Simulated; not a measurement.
# Be8As4Li, r2SCAN: a self-consistent calculation at fixed positions

Program: an electronic-structure code (development build), plane waves with its own PAW datasets. The system is an isolated atom, molecule or cluster in a periodic box.

## Input

Lengths are in Å, energies in eV and positions fractional. Keys for the starting density, mixing and convergence are left out.

```yaml
crystal:
  lattice:
    - [17.703425, 0.0, 0.0]
    - [0.0, 17.703425, 0.0]
    - [0.0, 0.0, 17.703425]
  atoms:
    - { symbol: Be, position: [0.5, 0.5, 0.5] }
    - { symbol: As, position: [0.40011298, 0.5, 0.42653003] }
    - { symbol: As, position: [0.5, 0.59988702, 0.57346997] }
    - { symbol: As, position: [0.5, 0.40011298, 0.57346997] }
    - { symbol: Be, position: [0.40011298, 0.59988702, 0.5] }
    - { symbol: Be, position: [0.40011298, 0.40011298, 0.5] }
    - { symbol: Be, position: [0.59988702, 0.59988702, 0.5] }
    - { symbol: As, position: [0.59988702, 0.5, 0.42653003] }
    - { symbol: Be, position: [0.69977404, 0.5, 0.5] }
    - { symbol: Be, position: [0.5, 0.69977404, 0.5] }
    - { symbol: Be, position: [0.5, 0.30022596, 0.5] }
    - { symbol: Be, position: [0.59988702, 0.40011298, 0.5] }
    - { symbol: Li, position: [0.40011298, 0.5, 0.616981955] }
kpoints:
  mp_grid: { grid: [1, 1, 1], shift: [0.0, 0.0, 0.0] }
magnetization:
  spin_polarized: true
scf:
  occupations: { method: fermi_dirac, width: 0.0282 }
hamiltonian:
  pseudopotentials: { kind: paw }
  xc: r2scan
basis:
  ecutwfc: 500
```

## Result

- Free energy: -20396.1702 eV per cell, -1568.9362 eV per atom (its zero depends on the PAW datasets)
- Energy extrapolated to zero smearing: -20396.1695 eV per cell
- Valence electrons: 79
- k-points at the start of the run: 1
- Spin: collinear
- Total spin moment of the cell: about 5.0 μB

Electrons near each atom are the smooth valence density's integral over a sphere (radii in Å: Be 1.31, As 1.40, Li 1.40). The spheres may overlap, only waves up to 11 Å⁻¹ are summed, and the values aren't ionic charges. The spin moments are the program's own, from other spheres that don't overlap.

| Atom | Electrons | Spin moment, μB |
|---|---|---|
| Be 1 | 2.46 | -0.01 |
| As 2 | 14.15 | -0.01 |
| As 3 | 14.38 | 0.08 |
| As 4 | 14.38 | 0.08 |
| Be 5 | 1.73 | 0.07 |
| Be 6 | 1.73 | 0.07 |
| Be 7 | 1.75 | 0.14 |
| As 8 | 14.30 | 0.11 |
| Be 9 | 1.42 | 0.22 |
| Be 10 | 1.42 | 0.29 |
| Be 11 | 1.42 | 0.29 |
| Be 12 | 1.75 | 0.14 |
| Li 13 | 2.48 | 0.06 |

Long-wave Fourier components of the smooth valence density, as its integral over the cell times exp(-iG·r), in electrons:

| h k l | d, Å | Re | Im |
|---|---|---|---|
| 0 0 1 | 17.703 | -70.5 | 1.67 |
| 0 1 0 | 17.703 | -67.7 | 0.00 |
| 1 0 0 | 17.703 | -68.5 | 0.22 |
| 0 1 1 | 12.518 | 60.2 | 0.81 |
| 0 1 -1 | 12.518 | 60.2 | -0.81 |
| 1 0 1 | 12.518 | 62.0 | -4.39 |
| 1 0 -1 | 12.518 | 60.3 | 3.34 |
| 1 1 0 | 12.518 | 58.0 | -0.15 |
| 1 -1 0 | 12.518 | 58.0 | -0.15 |
| 1 1 1 | 10.221 | -52.4 | 1.83 |
| 1 1 -1 | 10.221 | -50.7 | -0.94 |
| 1 -1 1 | 10.221 | -52.4 | 1.83 |
| 1 -1 -1 | 10.221 | -50.7 | -0.94 |
| 0 0 2 | 8.852 | 48.1 | -2.41 |

This state isn't known to be the ground state.
